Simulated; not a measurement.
# Se6SnCu4, RPBE: a self-consistent calculation at fixed positions

Program: an electronic-structure code (development build), plane waves with its own PAW datasets. The cell is a crystal's, with a point defect. It was generated, and needn't be a real material.

## Input

Lengths are in Å, energies in eV and positions fractional. Keys for the starting density, mixing and convergence are left out.

```yaml
crystal:
  lattice:
    - [3.427356, 6.22509, 0.407427]
    - [3.586047, -6.316846, -0.114795]
    - [2.022624, -0.314353, -6.309789]
  atoms:
    - { symbol: Se, position: [0.763638, 0.242501, 0.020529] }
    - { symbol: Se, position: [0.246149, 0.766152, 0.502596] }
    - { symbol: Sn, position: [0.278935, 0.476549, 0.397462] }
    - { symbol: Se, position: [0.059497, 0.902357, 0.014267] }
    - { symbol: Se, position: [0.906617, 0.044387, 0.508614] }
    - { symbol: Cu, position: [0.777981, 0.946016, 0.879784] }
    - { symbol: Cu, position: [0.942816, 0.792022, 0.386469] }
    - { symbol: Cu, position: [0.629368, 0.108623, 0.382015] }
    - { symbol: Cu, position: [0.110107, 0.62652, 0.891953] }
    - { symbol: Se, position: [0.413762, 0.60032, 0.998042] }
    - { symbol: Se, position: [0.583707, 0.411313, 0.506985] }
kpoints:
  mp_grid: { grid: [3, 3, 3], shift: [0.0, 0.0, 0.0] }
magnetization:
  spin_polarized: false
scf:
  occupations: { method: tetrahedron }
  lower_state_search: "off"
hamiltonian:
  pseudopotentials: { kind: paw }
  xc: rpbe
basis:
  ecutwfc: 420
```

## Result

- Free energy: -65405.8997 eV per cell, -5945.9909 eV per atom (its zero depends on the PAW datasets)
- Valence electrons: 186
- k-points at the start of the run: 14
- Spin: not polarised

Electrons near each atom are the smooth valence density's integral over a sphere (radii in Å: Se 1.40, Sn 1.40, Cu 1.40). The spheres may overlap, only waves up to 11 Å⁻¹ are summed, and the values aren't ionic charges.

| Atom | Electrons |
|---|---|
| Se 1 | 14.91 |
| Se 2 | 15.14 |
| Sn 3 | 12.26 |
| Se 4 | 14.93 |
| Se 5 | 15.11 |
| Cu 6 | 18.51 |
| Cu 7 | 18.63 |
| Cu 8 | 18.48 |
| Cu 9 | 18.44 |
| Se 10 | 15.02 |
| Se 11 | 14.95 |

Long-wave Fourier components of the smooth valence density, as its integral over the cell times exp(-iG·r), in electrons:

| h k l | d, Å | Re | Im |
|---|---|---|---|
| 0 0 1 | 6.371 | -9.31 | -8.84 |
| 1 -1 0 | 6.251 | -11.1 | 12.3 |
| 1 0 0 | 5.952 | 20.9 | 15.9 |
| 0 1 0 | 5.951 | 14.7 | 27.5 |
| 0 1 1 | 5.103 | -14.0 | 7.38 |
| 1 0 1 | 4.834 | 14.7 | 6.94 |
| 1 -1 -1 | 4.671 | 4.03 | 16.6 |
| 1 -1 1 | 4.279 | -18.0 | 15.6 |
| 1 0 -1 | 3.986 | 9.70 | -8.12 |
| 0 1 -1 | 3.853 | 4.70 | 12.3 |
| 2 -1 0 | 3.549 | 6.90 | -6.57 |
| 1 -2 0 | 3.548 | -2.57 | -6.70 |
| 1 -2 -1 | 3.426 | 69.4 | -62.7 |
| 1 1 0 | 3.384 | 63.0 | 73.8 |

This state isn't known to be the ground state.
